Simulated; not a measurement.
# Ga3LaPd2, PBE: a self-consistent calculation at fixed positions

Program: an electronic-structure code (development build), plane waves with its own PAW datasets. The cell is strained, with displaced atoms. It was generated, and needn't be a real material.

## Input

Lengths are in Å, energies in eV and positions fractional. Keys for the starting density, mixing and convergence are left out.

```yaml
crystal:
  lattice:
    - [5.375965, -0.056579, 0.00084]
    - [-2.736981, 4.624116, -0.044147]
    - [0.000659, -0.039658, 4.193232]
  atoms:
    - { symbol: Ga, position: [0.517022, 0.040454, 0.42705] }
    - { symbol: Ga, position: [0.570123, 0.626587, 0.500233] }
    - { symbol: Ga, position: [0.050485, 0.516595, 0.547684] }
    - { symbol: La, position: [0.028669, 0.054569, 0.900067] }
    - { symbol: Pd, position: [0.350376, 0.7271, 0.02813] }
    - { symbol: Pd, position: [0.617209, 0.366043, 0.946862] }
kpoints:
  mp_grid: { grid: [4, 4, 4], shift: [0.5, 0.5, 0.5] }
magnetization:
  spin_polarized: false
scf:
  occupations: { method: fermi_dirac }
  lower_state_search: "off"
hamiltonian:
  pseudopotentials: { kind: paw }
  xc: pbe
basis:
  ecutwfc: 420
```

## Result

- Free energy: -31547.2438 eV per cell, -5257.8740 eV per atom (its zero depends on the PAW datasets)
- Energy extrapolated to zero smearing: -31547.2059 eV per cell
- Valence electrons: 86
- k-points at the start of the run: 32
- Spin: not polarised

Electrons near each atom are the smooth valence density's integral over a sphere (radii in Å: Ga 1.40, La 1.40, Pd 1.40). The spheres may overlap, only waves up to 11 Å⁻¹ are summed, and the values aren't ionic charges.

| Atom | Electrons |
|---|---|
| Ga 1 | 12.57 |
| Ga 2 | 12.42 |
| Ga 3 | 12.32 |
| La 4 | 8.33 |
| Pd 5 | 17.72 |
| Pd 6 | 17.53 |

Long-wave Fourier components of the smooth valence density, as its integral over the cell times exp(-iG·r), in electrons:

| h k l | d, Å | Re | Im |
|---|---|---|---|
| 1 -1 0 | 4.683 | -15.2 | 1.20 |
| 1 0 0 | 4.597 | -23.3 | -0.82 |
| 0 1 0 | 4.594 | -13.4 | 7.48 |
| 0 0 1 | 4.193 | 2.51 | 4.36 |
| 1 -1 1 | 3.139 | 6.93 | -1.04 |
| 0 1 -1 | 3.127 | -3.35 | 3.30 |
| 1 0 -1 | 3.113 | -1.12 | -12.1 |
| 1 -1 -1 | 3.109 | -0.78 | -11.8 |
| 1 0 1 | 3.083 | -6.39 | 2.77 |
| 0 1 1 | 3.068 | 5.72 | -10.0 |
| 2 -1 0 | 2.688 | 13.4 | 14.9 |
| 1 -2 0 | 2.686 | 16.3 | 2.93 |
| 1 1 0 | 2.637 | 9.29 | -6.79 |
| 2 -2 0 | 2.341 | 13.6 | -4.16 |

This state isn't known to be the ground state.
